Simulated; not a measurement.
# Zn2S2, r2SCAN: a self-consistent calculation at fixed positions

Program: an electronic-structure code (development build), plane waves with its own PAW datasets. The cell is a known structure type with other elements put in, then strained and with its atoms displaced. It was generated, and needn't be a real material.

## Input

Lengths are in Å, energies in eV and positions fractional. Keys for the starting density, mixing and convergence are left out.

```yaml
crystal:
  lattice:
    - [1.916083, 3.303834, -0.001302]
    - [-1.907942, 3.299134, -0.001629]
    - [0.000528, -0.002733, 6.165267]
  atoms:
    - { symbol: Zn, position: [0.339268, 0.311195, 0.970704] }
    - { symbol: Zn, position: [0.7178, 0.661899, 0.491985] }
    - { symbol: S, position: [0.33392, 0.312988, 0.358353] }
    - { symbol: S, position: [0.681741, 0.588458, 0.858187] }
kpoints:
  mp_grid: { grid: [5, 5, 3], shift: [0.0, 0.5, 0.0] }
magnetization:
  spin_polarized: false
scf:
  occupations: { method: fermi_dirac }
  lower_state_search: "off"
hamiltonian:
  pseudopotentials: { kind: paw }
  xc: r2scan
basis:
  ecutwfc: 500
```

## Result

- Free energy: -8466.5862 eV per cell, -2116.6465 eV per atom (its zero depends on the PAW datasets)
- Energy extrapolated to zero smearing: -8466.5862 eV per cell
- Valence electrons: 36
- k-points at the start of the run: 38
- Spin: not polarised

Electrons near each atom are the smooth valence density's integral over a sphere (radii in Å: Zn 1.40, S 1.32). The spheres may overlap, only waves up to 11 Å⁻¹ are summed, and the values aren't ionic charges.

| Atom | Electrons |
|---|---|
| Zn 1 | 11.53 |
| Zn 2 | 11.52 |
| S 3 | 5.49 |
| S 4 | 5.56 |

Long-wave Fourier components of the smooth valence density, as its integral over the cell times exp(-iG·r), in electrons:

| h k l | d, Å | Re | Im |
|---|---|---|---|
| 0 0 1 | 6.165 | -0.20 | 1.40 |
| 1 0 0 | 3.313 | -9.33 | 1.31 |
| 0 1 0 | 3.306 | -11.8 | -1.92 |
| 1 1 0 | 3.301 | -13.8 | 0.46 |
| 0 0 2 | 3.083 | 15.3 | 9.39 |
| 1 0 -1 | 2.918 | -0.72 | -11.6 |
| 1 0 1 | 2.918 | -4.34 | -12.7 |
| 0 1 -1 | 2.914 | 1.64 | -11.0 |
| 0 1 1 | 2.913 | -0.52 | -13.5 |
| 1 1 -1 | 2.912 | 0.02 | 9.09 |
| 1 1 1 | 2.909 | 4.00 | 9.78 |
| 1 0 -2 | 2.257 | -6.06 | 3.93 |
| 1 0 2 | 2.256 | -3.26 | -1.37 |
| 0 1 -2 | 2.255 | -8.09 | 2.87 |

This state isn't known to be the ground state.
